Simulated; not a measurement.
# ReS, a composed functional: a self-consistent calculation at fixed positions

Program: an electronic-structure code (development build), plane waves with its own PAW datasets. The cell is a known structure type with other elements put in, at an estimated volume. It was generated, and needn't be a real material.

## Input

Lengths are in Å, energies in eV and positions fractional. Keys for the starting density, mixing and convergence are left out.

```yaml
crystal:
  lattice:
    - [0.0, 2.634736, 2.634736]
    - [2.634736, 0.0, 2.634736]
    - [2.634736, 2.634736, 0.0]
  atoms:
    - { symbol: Re, position: [0.0, 0.0, 0.0] }
    - { symbol: S, position: [0.25, 0.25, 0.25] }
kpoints:
  mp_grid: { grid: [6, 6, 6], shift: [0.0, 0.0, 0.0] }
magnetization:
  spin_polarized: false
scf:
  occupations: { method: fermi_dirac }
  lower_state_search: "off"
hamiltonian:
  pseudopotentials: { kind: paw }
  xc: { exchange: { pbe: 0.77, slater: 0.23 }, correlation: lyp }
basis:
  ecutwfc: 420
```

## Result

- Free energy: -11666.1373 eV per cell, -5833.0686 eV per atom (its zero depends on the PAW datasets)
- Energy extrapolated to zero smearing: -11666.1071 eV per cell
- Valence electrons: 21
- k-points at the start of the run: 16
- Spin: not polarised

Electrons near each atom are the smooth valence density's integral over a sphere (radii in Å: Re 1.40, S 1.32). The spheres may overlap, only waves up to 11 Å⁻¹ are summed, and the values aren't ionic charges.

| Atom | Electrons |
|---|---|
| Re 1 | 13.95 |
| S 2 | 6.03 |

Long-wave Fourier components of the smooth valence density, as its integral over the cell times exp(-iG·r), in electrons:

| h k l | d, Å | Re | Im |
|---|---|---|---|
| 0 0 1 | 3.042 | 8.36 | -2.67 |
| 0 1 0 | 3.042 | 8.36 | -2.67 |
| 1 0 0 | 3.042 | 8.36 | -2.67 |
| 1 1 1 | 3.042 | 8.36 | 2.67 |
| 0 1 1 | 2.635 | 5.11 | 0.00 |
| 1 0 1 | 2.635 | 5.11 | 0.00 |
| 1 1 0 | 2.635 | 5.11 | 0.00 |
| 1 2 1 | 1.863 | 4.53 | 0.00 |
| 2 1 1 | 1.863 | 4.53 | 0.00 |
| 0 1 -1 | 1.863 | 4.53 | 0.00 |
| 1 0 -1 | 1.863 | 4.53 | 0.00 |
| 1 1 2 | 1.863 | 4.53 | 0.00 |
| 1 -1 0 | 1.863 | 4.53 | 0.00 |
| 0 1 2 | 1.589 | 2.67 | 0.03 |

This state isn't known to be the ground state.
